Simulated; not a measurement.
# PdO2Ag2, PBE: a self-consistent calculation at fixed positions

Program: an electronic-structure code (development build), plane waves with its own PAW datasets. The cell is disordered. It was generated, and needn't be a real material.

## Input

Lengths are in Å, energies in eV and positions fractional. Keys for the starting density, mixing and convergence are left out.

```yaml
crystal:
  lattice:
    - [4.726613, -0.139588, 0.539586]
    - [-0.942071, 3.475965, -0.014237]
    - [0.242181, 0.126873, 4.54391]
  atoms:
    - { symbol: Pd, position: [0.496201, 0.050843, 0.080238] }
    - { symbol: O, position: [0.656853, 0.428268, 0.66674] }
    - { symbol: O, position: [0.577063, 0.909336, 0.596838] }
    - { symbol: Ag, position: [0.200465, 0.357648, 0.541155] }
    - { symbol: Ag, position: [0.899585, 0.72054, 0.217003] }
kpoints:
  mp_grid: { grid: [4, 5, 4], shift: [0.0, 0.0, 0.5] }
magnetization:
  spin_polarized: false
scf:
  occupations: { method: fermi_dirac, width: 0.0968 }
  lower_state_search: "off"
hamiltonian:
  pseudopotentials: { kind: paw }
  xc: pbe
basis:
  ecutwfc: 420
```

## Result

- Free energy: -23280.8577 eV per cell, -4656.1715 eV per atom (its zero depends on the PAW datasets)
- Energy extrapolated to zero smearing: -23280.8054 eV per cell
- Valence electrons: 68
- k-points at the start of the run: 40
- Spin: not polarised

Electrons near each atom are the smooth valence density's integral over a sphere (radii in Å: Pd 1.40, O 0.95, Ag 1.40). The spheres may overlap, only waves up to 11 Å⁻¹ are summed, and the values aren't ionic charges.

| Atom | Electrons |
|---|---|
| Pd 1 | 17.15 |
| O 2 | 5.42 |
| O 3 | 5.41 |
| Ag 4 | 17.96 |
| Ag 5 | 18.07 |

Long-wave Fourier components of the smooth valence density, as its integral over the cell times exp(-iG·r), in electrons:

| h k l | d, Å | Re | Im |
|---|---|---|---|
| 1 0 0 | 4.486 | -4.67 | 0.71 |
| 0 0 1 | 4.481 | -5.90 | -10.9 |
| 1 0 1 | 3.491 | -1.86 | 2.16 |
| 0 1 0 | 3.442 | 0.69 | -0.70 |
| 1 -1 0 | 3.228 | -0.15 | -5.59 |
| 1 0 -1 | 2.925 | -13.1 | 16.8 |
| 0 1 1 | 2.813 | 27.5 | 1.46 |
| 1 -1 1 | 2.710 | -25.6 | -14.7 |
| 0 1 -1 | 2.654 | 2.31 | 13.0 |
| 1 -1 -1 | 2.536 | 0.49 | -15.5 |
| 1 1 0 | 2.410 | -26.9 | 11.5 |
| 1 1 1 | 2.255 | 9.95 | 10.6 |
| 2 0 0 | 2.243 | 4.23 | -1.78 |
| 0 0 2 | 2.241 | 3.71 | -22.2 |

This state isn't known to be the ground state.
